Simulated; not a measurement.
# Ge2O6Li4, PBE: a self-consistent calculation at fixed positions

Program: an electronic-structure code (development build), plane waves with its own PAW datasets. The cell matches entry 8103600 of the Crystallography Open Database, at 0.971 times its volume per atom.

## Input

Lengths are in Å, energies in eV and positions fractional. Keys for the starting density, mixing and convergence are left out.

```yaml
crystal:
  lattice:
    - [0.0, 5.427066, 0.0]
    - [4.7696, -2.713533, 0.0]
    - [0.0, 0.0, -4.795344]
  atoms:
    - { symbol: Ge, position: [0.1782, 0.0, 0.5] }
    - { symbol: Ge, position: [0.8218, 0.0, 0.0] }
    - { symbol: O, position: [0.1315, 0.0, 0.1297] }
    - { symbol: O, position: [0.8685, 0.0, 0.6297] }
    - { symbol: Li, position: [0.5198, 0.3516, 0.9847] }
    - { symbol: Li, position: [0.4802, 0.6484, 0.4847] }
    - { symbol: Li, position: [0.1682, 0.6484, 0.9847] }
    - { symbol: Li, position: [0.8318, 0.3516, 0.4847] }
    - { symbol: O, position: [0.4695, 0.3044, 0.5914] }
    - { symbol: O, position: [0.5305, 0.6956, 0.0914] }
    - { symbol: O, position: [0.1651, 0.6956, 0.5914] }
    - { symbol: O, position: [0.8349, 0.3044, 0.0914] }
kpoints:
  mp_grid: { grid: [4, 4, 4], shift: [0.0, 0.5, 0.5] }
magnetization:
  spin_polarized: false
scf:
  occupations: { method: fermi_dirac }
  lower_state_search: "off"
hamiltonian:
  pseudopotentials: { kind: paw }
  xc: pbe
basis:
  ecutwfc: 420
```

## Result

- Free energy: -12821.8386 eV per cell, -1068.4866 eV per atom (its zero depends on the PAW datasets)
- Energy extrapolated to zero smearing: -12821.8386 eV per cell
- Valence electrons: 76
- k-points at the start of the run: 12
- Spin: not polarised

Electrons near each atom are the smooth valence density's integral over a sphere (radii in Å: Ge 1.40, O 0.95, Li 1.40). The spheres may overlap, only waves up to 11 Å⁻¹ are summed, and the values aren't ionic charges.

| Atom | Electrons |
|---|---|
| Ge 1 | 15.29 |
| Ge 2 | 15.29 |
| O 3 | 5.83 |
| O 4 | 5.83 |
| Li 5 | 3.71 |
| Li 6 | 3.71 |
| Li 7 | 3.71 |
| Li 8 | 3.71 |
| O 9 | 5.82 |
| O 10 | 5.82 |
| O 11 | 5.82 |
| O 12 | 5.82 |

Long-wave Fourier components of the smooth valence density, as its integral over the cell times exp(-iG·r), in electrons:

| h k l | d, Å | Re | Im |
|---|---|---|---|
| 0 1 0 | 4.770 | 20.9 | 0.00 |
| 1 0 0 | 4.717 | 9.78 | 0.00 |
| 1 -1 0 | 4.717 | 9.78 | 0.00 |
| 1 0 1 | 3.363 | 0.75 | 18.9 |
| 1 0 -1 | 3.363 | -0.75 | 18.9 |
| 1 -1 1 | 3.363 | 0.75 | 18.9 |
| 1 -1 -1 | 3.363 | -0.75 | 18.9 |
| 1 1 0 | 2.744 | 24.5 | 0.00 |
| 1 -2 0 | 2.744 | 24.5 | 0.00 |
| 2 -1 0 | 2.713 | -25.9 | 0.00 |
| 0 0 2 | 2.398 | 29.1 | -20.2 |
| 0 2 0 | 2.385 | 10.2 | 0.00 |
| 1 1 1 | 2.381 | -11.8 | 5.42 |
| 1 1 -1 | 2.381 | 11.8 | 5.42 |

This state isn't known to be the ground state.
